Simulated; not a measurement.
# Bi2O6Al2Hg, r2SCAN: a self-consistent calculation at fixed positions

Program: an electronic-structure code (development build), plane waves with its own PAW datasets. The cell is a crystal's, with a point defect. It was generated, and needn't be a real material.

## Input

Lengths are in Å, energies in eV and positions fractional. Keys for the starting density, mixing and convergence are left out.

```yaml
crystal:
  lattice:
    - [2.871542, 5.056727, -0.078013]
    - [-2.990131, 5.125195, -0.083428]
    - [0.044027, -3.471386, 4.907204]
  atoms:
    - { symbol: Bi, position: [0.987291, 0.011529, 0.007267] }
    - { symbol: Bi, position: [0.507614, 0.492286, 0.503056] }
    - { symbol: O, position: [0.484647, 0.443159, 0.875638] }
    - { symbol: O, position: [0.9594, 0.475654, 0.875392] }
    - { symbol: O, position: [0.440675, 0.943684, 0.876633] }
    - { symbol: O, position: [0.472544, 0.900624, 0.394494] }
    - { symbol: O, position: [0.913438, 0.991743, 0.381141] }
    - { symbol: O, position: [0.00575, 0.471769, 0.389351] }
    - { symbol: Al, position: [0.234033, 0.188476, 0.65308] }
    - { symbol: Al, position: [0.710272, 0.718813, 0.179207] }
    - { symbol: Hg, position: [0.065136, 0.789182, 0.563861] }
kpoints:
  mp_grid: { grid: [4, 4, 4], shift: [0.5, 0.0, 0.5] }
magnetization:
  spin_polarized: false
scf:
  occupations: { method: cold, width: 0.286 }
  lower_state_search: "off"
hamiltonian:
  pseudopotentials: { kind: paw }
  xc: r2scan
total_charge: 1
basis:
  ecutwfc: 500
```

## Result

- Free energy: -43142.7028 eV per cell, -3922.0639 eV per atom (its zero depends on the PAW datasets)
- Energy extrapolated to zero smearing: -43142.6942 eV per cell
- Valence electrons: 91
- k-points at the start of the run: 32
- Spin: not polarised

Electrons near each atom are the smooth valence density's integral over a sphere (radii in Å: Bi 1.40, O 0.95, Al 1.40, Hg 1.40). The spheres may overlap, only waves up to 11 Å⁻¹ are summed, and the values aren't ionic charges.

| Atom | Electrons |
|---|---|
| Bi 1 | 12.59 |
| Bi 2 | 12.65 |
| O 3 | 5.60 |
| O 4 | 5.56 |
| O 5 | 5.64 |
| O 6 | 5.65 |
| O 7 | 6.09 |
| O 8 | 5.94 |
| Al 9 | 2.25 |
| Al 10 | 2.95 |
| Hg 11 | 20.81 |

Long-wave Fourier components of the smooth valence density, as its integral over the cell times exp(-iG·r), in electrons:

| h k l | d, Å | Re | Im |
|---|---|---|---|
| 0 0 1 | 4.851 | -15.9 | 7.02 |
| 1 1 -1 | 4.851 | -4.54 | -16.2 |
| 0 1 0 | 4.813 | 3.27 | 16.1 |
| 1 0 0 | 4.731 | 14.1 | -4.50 |
| 0 1 -1 | 4.227 | 11.9 | -10.2 |
| 1 0 -1 | 4.165 | -5.57 | 6.51 |
| 1 1 0 | 4.109 | 19.2 | 6.41 |
| 1 1 -2 | 3.005 | 8.91 | 19.5 |
| 1 2 -1 | 2.966 | 17.2 | -2.59 |
| 0 1 1 | 2.944 | 4.17 | -17.6 |
| 1 -1 0 | 2.930 | 4.75 | -8.32 |
| 1 0 1 | 2.928 | 3.32 | 1.70 |
| 2 1 -1 | 2.906 | -0.92 | -11.2 |
| 1 2 -2 | 2.563 | -14.6 | -5.05 |

This state isn't known to be the ground state.
